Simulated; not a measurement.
# Na2C3Er2, PBE: a self-consistent calculation at fixed positions

Program: an electronic-structure code (development build), plane waves with its own PAW datasets. The cell is a known structure type with other elements put in, then strained and with its atoms displaced. It was generated, and needn't be a real material.

## Input

Lengths are in Å, energies in eV and positions fractional. Keys for the starting density, mixing and convergence are left out.

```yaml
crystal:
  lattice:
    - [0.02021, 3.471074, -0.078243]
    - [6.0517, -1.700237, 0.067803]
    - [2.119756, 0.136709, -5.413174]
  atoms:
    - { symbol: Na, position: [0.148689, 0.303976, 0.655116] }
    - { symbol: Na, position: [0.814022, 0.669571, 0.354666] }
    - { symbol: C, position: [0.995172, 0.968254, 0.991394] }
    - { symbol: Er, position: [0.373653, 0.790633, 0.811751] }
    - { symbol: Er, position: [0.600683, 0.225461, 0.15309] }
    - { symbol: C, position: [0.772082, 0.507963, 0.711948] }
    - { symbol: C, position: [0.29757, 0.50803, 0.2299] }
kpoints:
  mp_grid: { grid: [5, 3, 4], shift: [0.5, 0.5, 0.5] }
magnetization:
  spin_polarized: false
scf:
  occupations: { method: fermi_dirac }
  lower_state_search: "off"
hamiltonian:
  pseudopotentials: { kind: paw }
  xc: pbe
basis:
  ecutwfc: 420
```

## Result

- Free energy: -27889.0495 eV per cell, -3984.1499 eV per atom (its zero depends on the PAW datasets)
- Energy extrapolated to zero smearing: -27888.5660 eV per cell
- Valence electrons: 74
- k-points at the start of the run: 30
- Spin: not polarised

Electrons near each atom are the smooth valence density's integral over a sphere (radii in Å: Na 1.40, C 1.06, Er 1.40). The spheres may overlap, only waves up to 11 Å⁻¹ are summed, and the values aren't ionic charges.

| Atom | Electrons |
|---|---|
| Na 1 | 8.85 |
| Na 2 | 9.08 |
| C 3 | 3.44 |
| Er 4 | 20.09 |
| Er 5 | 20.01 |
| C 6 | 3.47 |
| C 7 | 3.44 |

Long-wave Fourier components of the smooth valence density, as its integral over the cell times exp(-iG·r), in electrons:

| h k l | d, Å | Re | Im |
|---|---|---|---|
| 0 1 0 | 5.655 | -2.57 | 0.15 |
| 0 0 1 | 5.419 | 11.8 | 2.44 |
| 0 1 1 | 4.890 | -8.82 | 0.05 |
| 0 1 -1 | 3.355 | 25.5 | -5.22 |
| 1 -1 0 | 3.321 | -13.0 | -3.50 |
| 1 0 0 | 3.311 | -14.1 | -0.92 |
| 1 0 1 | 3.033 | 9.13 | 2.07 |
| 0 2 1 | 2.986 | -23.8 | 0.42 |
| 1 -1 -1 | 2.913 | 6.25 | 1.44 |
| 0 1 2 | 2.881 | -29.3 | -2.59 |
| 0 2 0 | 2.827 | -27.7 | 1.63 |
| 1 -1 1 | 2.756 | -31.0 | -6.23 |
| 0 0 2 | 2.709 | -20.2 | -4.27 |
| 1 0 -1 | 2.655 | -31.7 | -2.75 |

This state isn't known to be the ground state.
